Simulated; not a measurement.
# Se4Nb2Na2, PBEsol: a self-consistent calculation at fixed positions

Program: an electronic-structure code (development build), plane waves with its own PAW datasets. The cell is strained, with displaced atoms. It was generated, and needn't be a real material.

## Input

Lengths are in Å, energies in eV and positions fractional. Keys for the starting density, mixing and convergence are left out.

```yaml
crystal:
  lattice:
    - [1.724957, 2.991282, 0.001964]
    - [-1.722312, 2.989755, 0.001933]
    - [0.000135, 0.009945, 15.258625]
  atoms:
    - { symbol: Se, position: [0.302059, 0.342104, 0.137447] }
    - { symbol: Se, position: [0.641495, 0.673737, 0.643473] }
    - { symbol: Se, position: [0.317871, 0.326824, 0.365498] }
    - { symbol: Se, position: [0.677352, 0.660463, 0.861505] }
    - { symbol: Nb, position: [0.001462, 0.990879, 0.253343], spin: 1, spin_axis: [0.46929, -0.65127, -0.59634] }
    - { symbol: Nb, position: [0.984775, 0.016457, 0.750343], spin: 1, spin_axis: [0.89227, 0.42185, -0.1609] }
    - { symbol: Na, position: [0.98396, 0.992032, 0.998504] }
    - { symbol: Na, position: [0.000829, 0.979267, 0.496209] }
kpoints:
  mp_grid: { grid: [6, 6, 2], shift: [0.5, 0.5, 0.0] }
magnetization:
  noncollinear: true
  spin_orbit: false
scf:
  occupations: { method: fermi_dirac }
hamiltonian:
  pseudopotentials: { kind: paw }
  xc: pbesol
basis:
  ecutwfc: 420
```

## Result

- Free energy: -33647.6521 eV per cell, -4205.9565 eV per atom (its zero depends on the PAW datasets)
- Energy extrapolated to zero smearing: -33647.6470 eV per cell
- Valence electrons: 108
- k-points at the start of the run: 36
- Spin: spinor wavefunctions, with every site's spin moment under 0.01 μB

Electrons near each atom are the smooth valence density's integral over a sphere (radii in Å: Se 1.40, Nb 1.40, Na 1.40). The spheres may overlap, only waves up to 11 Å⁻¹ are summed, and the values aren't ionic charges.

| Atom | Electrons |
|---|---|
| Se 1 | 15.16 |
| Se 2 | 15.25 |
| Se 3 | 15.22 |
| Se 4 | 15.22 |
| Nb 5 | 11.37 |
| Nb 6 | 11.49 |
| Na 7 | 8.33 |
| Na 8 | 8.35 |

Long-wave Fourier components of the smooth valence density, as its integral over the cell times exp(-iG·r), in electrons:

| h k l | d, Å | Re | Im |
|---|---|---|---|
| 0 0 1 | 15.259 | -0.07 | 0.52 |
| 0 0 2 | 7.629 | -16.5 | 1.36 |
| 0 0 3 | 5.086 | 0.77 | -2.62 |
| 0 0 4 | 3.815 | -15.6 | 2.51 |
| 0 0 5 | 3.052 | -1.35 | -1.61 |
| 1 1 0 | 2.990 | 3.18 | -0.01 |
| 1 0 0 | 2.988 | 7.05 | -0.76 |
| 0 1 0 | 2.986 | 4.81 | 1.02 |
| 1 1 1 | 2.935 | 26.8 | 2.49 |
| 1 1 -1 | 2.934 | -28.9 | -2.01 |
| 1 0 1 | 2.933 | -27.9 | -1.45 |
| 1 0 -1 | 2.932 | 31.3 | 4.72 |
| 0 1 1 | 2.930 | -28.4 | -0.28 |
| 0 1 -1 | 2.930 | 26.0 | 0.05 |

This state isn't known to be the ground state.
